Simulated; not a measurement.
# Y, a composed functional: a self-consistent calculation at fixed positions

Program: an electronic-structure code (development build), plane waves with its own PAW datasets. The system is an isolated atom, molecule or cluster in a periodic box.

## Input

Lengths are in Å, energies in eV and positions fractional. Keys for the starting density, mixing and convergence are left out.

```yaml
crystal:
  lattice:
    - [9.565404, 0.0, 0.0]
    - [0.0, 9.565404, 0.0]
    - [0.0, 0.0, 9.565404]
  atoms:
    - { symbol: "Y", position: [0.5, 0.5, 0.5], spin: 1.0 }
kpoints:
  mp_grid: { grid: [1, 1, 1], shift: [0, 0, 0] }
magnetization:
  spin_polarized: true
scf:
  occupations: { method: fermi_dirac, width: 0.0686 }
hamiltonian:
  pseudopotentials: { kind: paw }
  xc: { exchange: pbe, correlation: pbe, exx: { coeff: 0.205 } }
basis:
  ecutwfc: 420
```

## Result

- Free energy: -3846.4775 eV per cell, -3846.4775 eV per atom (its zero depends on the PAW datasets)
- Energy extrapolated to zero smearing: -3846.4775 eV per cell
- Valence electrons: 11
- k-points at the start of the run: 1
- Spin: collinear
- Total spin moment of the cell: about 1.0 μB

Electrons near each atom are the smooth valence density's integral over a sphere (radii in Å: Y 1.40). The spheres may overlap, only waves up to 11 Å⁻¹ are summed, and the values aren't ionic charges. The spin moments are the program's own, from other spheres that don't overlap.

| Atom | Electrons | Spin moment, μB |
|---|---|---|
| Y 1 | 8.71 | 1.00 |

Long-wave Fourier components of the smooth valence density, as its integral over the cell times exp(-iG·r), in electrons:

| h k l | d, Å | Re | Im |
|---|---|---|---|
| 0 0 1 | 9.565 | -9.86 | 0.00 |
| 0 1 0 | 9.565 | -9.86 | 0.00 |
| 1 0 0 | 9.565 | -9.88 | 0.00 |
| 0 1 1 | 6.764 | 8.94 | 0.00 |
| 0 1 -1 | 6.764 | 8.94 | 0.00 |
| 1 0 1 | 6.764 | 8.98 | 0.00 |
| 1 0 -1 | 6.764 | 8.98 | 0.00 |
| 1 1 0 | 6.764 | 8.98 | 0.00 |
| 1 -1 0 | 6.764 | 8.98 | 0.00 |
| 1 1 1 | 5.523 | -8.22 | 0.00 |
| 1 1 -1 | 5.523 | -8.22 | 0.00 |
| 1 -1 1 | 5.523 | -8.22 | 0.00 |
| 1 -1 -1 | 5.523 | -8.22 | 0.00 |
| 0 0 2 | 4.783 | 7.65 | 0.00 |

This state isn't known to be the ground state.
